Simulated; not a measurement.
# NaF2Cr, r2SCAN0: a self-consistent calculation at fixed positions

Program: an electronic-structure code (development build), plane waves with its own PAW datasets. The cell is a known structure type with other elements put in, at an estimated volume. It was generated, and needn't be a real material.

## Input

Lengths are in Å, energies in eV and positions fractional. Keys for the starting density, mixing and convergence are left out.

```yaml
crystal:
  lattice:
    - [3.22066857, 0.0, 0.0]
    - [-1.61033428, 2.78918303, 0.0]
    - [0.0, -1.85945232, 5.38233484]
  atoms:
    - { symbol: Na, position: [0.0, 0.0, 0.0] }
    - { symbol: F, position: [0.234, 0.468, 0.702] }
    - { symbol: F, position: [0.766, 0.532, 0.298] }
    - { symbol: Cr, position: [0.5, 0.0, 0.5], spin: 3.0 }
kpoints:
  mp_grid: { grid: [4, 4, 2], shift: [0, 0, 0] }
magnetization:
  spin_polarized: true
scf:
  occupations: { method: gaussian, width: 0.0269 }
hamiltonian:
  pseudopotentials: { kind: paw }
  xc: r2scan0
basis:
  ecutwfc: 500
```

## Result

The hybrid ran on the mesh above. Its free energy and density were then corrected to a 7×7×4 mesh, by adding the change that an r2SCAN run showed between the two meshes.

- Free energy: -6490.1067 eV per cell, -1622.5267 eV per atom (its zero depends on the PAW datasets)
- Valence electrons: 37
- k-points at the start of the run: 14
- Spin: collinear
- Total spin moment of the cell: about 4.8 μB

Electrons near each atom are the smooth valence density's integral over a sphere (radii in Å: Na 1.40, F 0.96, Cr 1.40). The spheres may overlap, only waves up to 11 Å⁻¹ are summed, and the values aren't ionic charges. The spin moments are the program's own, from other spheres that don't overlap.

| Atom | Electrons | Spin moment, μB |
|---|---|---|
| Na 1 | 8.31 | 0.02 |
| F 2 | 6.80 | 0.09 |
| F 3 | 6.80 | 0.09 |
| Cr 4 | 13.43 | 3.80 |

Long-wave Fourier components of the smooth valence density, as its integral over the cell times exp(-iG·r), in electrons:

| h k l | d, Å | Re | Im |
|---|---|---|---|
| 0 0 1 | 5.382 | -8.19 | 0.00 |
| 0 1 -1 | 2.748 | -1.64 | 0.00 |
| 1 0 0 | 2.748 | -1.65 | 0.00 |
| 1 -1 0 | 2.748 | -1.65 | 0.00 |
| 0 0 2 | 2.691 | 6.66 | 0.00 |
| 1 0 -1 | 2.636 | 5.10 | 0.00 |
| 0 1 0 | 2.636 | 5.11 | 0.00 |
| 1 -1 1 | 2.636 | 5.10 | 0.00 |
| 0 1 -2 | 2.295 | 22.3 | 0.00 |
| 1 0 1 | 2.295 | 22.3 | 0.00 |
| 1 -1 -1 | 2.295 | 22.3 | 0.00 |
| 0 1 1 | 2.111 | 2.31 | 0.00 |
| 1 0 -2 | 2.111 | 2.31 | 0.00 |
| 1 -1 2 | 2.111 | 2.31 | 0.00 |

This state isn't known to be the ground state. A hybrid can settle in a wrong state on a partly filled d or f shell, so these values are doubtful.
